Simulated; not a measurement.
# Bi2O4RuCl, PBE: a self-consistent calculation at fixed positions

Program: an electronic-structure code (development build), plane waves with its own PAW datasets. The cell is a known structure type with other elements put in, then strained and with its atoms displaced. It was generated, and needn't be a real material.

## Input

Lengths are in Å, energies in eV and positions fractional. Keys for the starting density, mixing and convergence are left out.

```yaml
crystal:
  lattice:
    - [3.565279, -0.054527, 0.033065]
    - [-0.054527, 3.726692, -0.099507]
    - [0.078201, -0.235341, 8.832057]
  atoms:
    - { symbol: Bi, position: [0.530118, 0.541812, 0.733402] }
    - { symbol: Bi, position: [0.504509, 0.506865, 0.250748] }
    - { symbol: O, position: [0.530151, 0.034801, 0.844441] }
    - { symbol: O, position: [0.061779, 0.55, 0.84681] }
    - { symbol: O, position: [0.539088, 0.980265, 0.170875] }
    - { symbol: O, position: [0.013987, 0.496903, 0.16617] }
    - { symbol: Ru, position: [0.048393, 0.99083, 0.015608] }
    - { symbol: Cl, position: [0.042482, 0.996885, 0.521134] }
kpoints:
  mp_grid: { grid: [5, 5, 2], shift: [0.5, 0.0, 0.0] }
magnetization:
  spin_polarized: false
scf:
  occupations: { method: fermi_dirac }
  lower_state_search: "off"
hamiltonian:
  pseudopotentials: { kind: paw }
  xc: pbe
basis:
  ecutwfc: 420
```

## Result

- Free energy: -34013.4203 eV per cell, -4251.6775 eV per atom (its zero depends on the PAW datasets)
- Energy extrapolated to zero smearing: -34013.3604 eV per cell
- Valence electrons: 77
- k-points at the start of the run: 26
- Spin: not polarised

Electrons near each atom are the smooth valence density's integral over a sphere (radii in Å: Bi 1.40, O 0.95, Ru 1.40, Cl 1.28). The spheres may overlap, only waves up to 11 Å⁻¹ are summed, and the values aren't ionic charges.

| Atom | Electrons |
|---|---|
| Bi 1 | 13.22 |
| Bi 2 | 13.65 |
| O 3 | 5.71 |
| O 4 | 5.79 |
| O 5 | 5.85 |
| O 6 | 5.91 |
| Ru 7 | 14.80 |
| Cl 8 | 6.21 |

Long-wave Fourier components of the smooth valence density, as its integral over the cell times exp(-iG·r), in electrons:

| h k l | d, Å | Re | Im |
|---|---|---|---|
| 0 0 1 | 8.822 | 19.1 | -1.18 |
| 0 0 2 | 4.411 | -13.2 | -4.97 |
| 0 1 0 | 3.721 | -2.89 | 4.55 |
| 1 0 0 | 3.564 | -3.74 | -2.58 |
| 0 1 -1 | 3.496 | 9.21 | 0.81 |
| 0 1 1 | 3.366 | 5.55 | 0.74 |
| 1 0 1 | 3.324 | 6.99 | -2.97 |
| 1 0 -1 | 3.285 | 7.33 | -1.90 |
| 0 0 3 | 2.941 | -8.89 | 1.35 |
| 0 1 -2 | 2.922 | 26.4 | -0.94 |
| 1 0 2 | 2.795 | 26.9 | -6.64 |
| 0 1 2 | 2.773 | 26.0 | -2.93 |
| 1 0 -2 | 2.749 | 24.6 | -3.56 |
| 1 -1 0 | 2.612 | 8.00 | -1.14 |

This state isn't known to be the ground state.
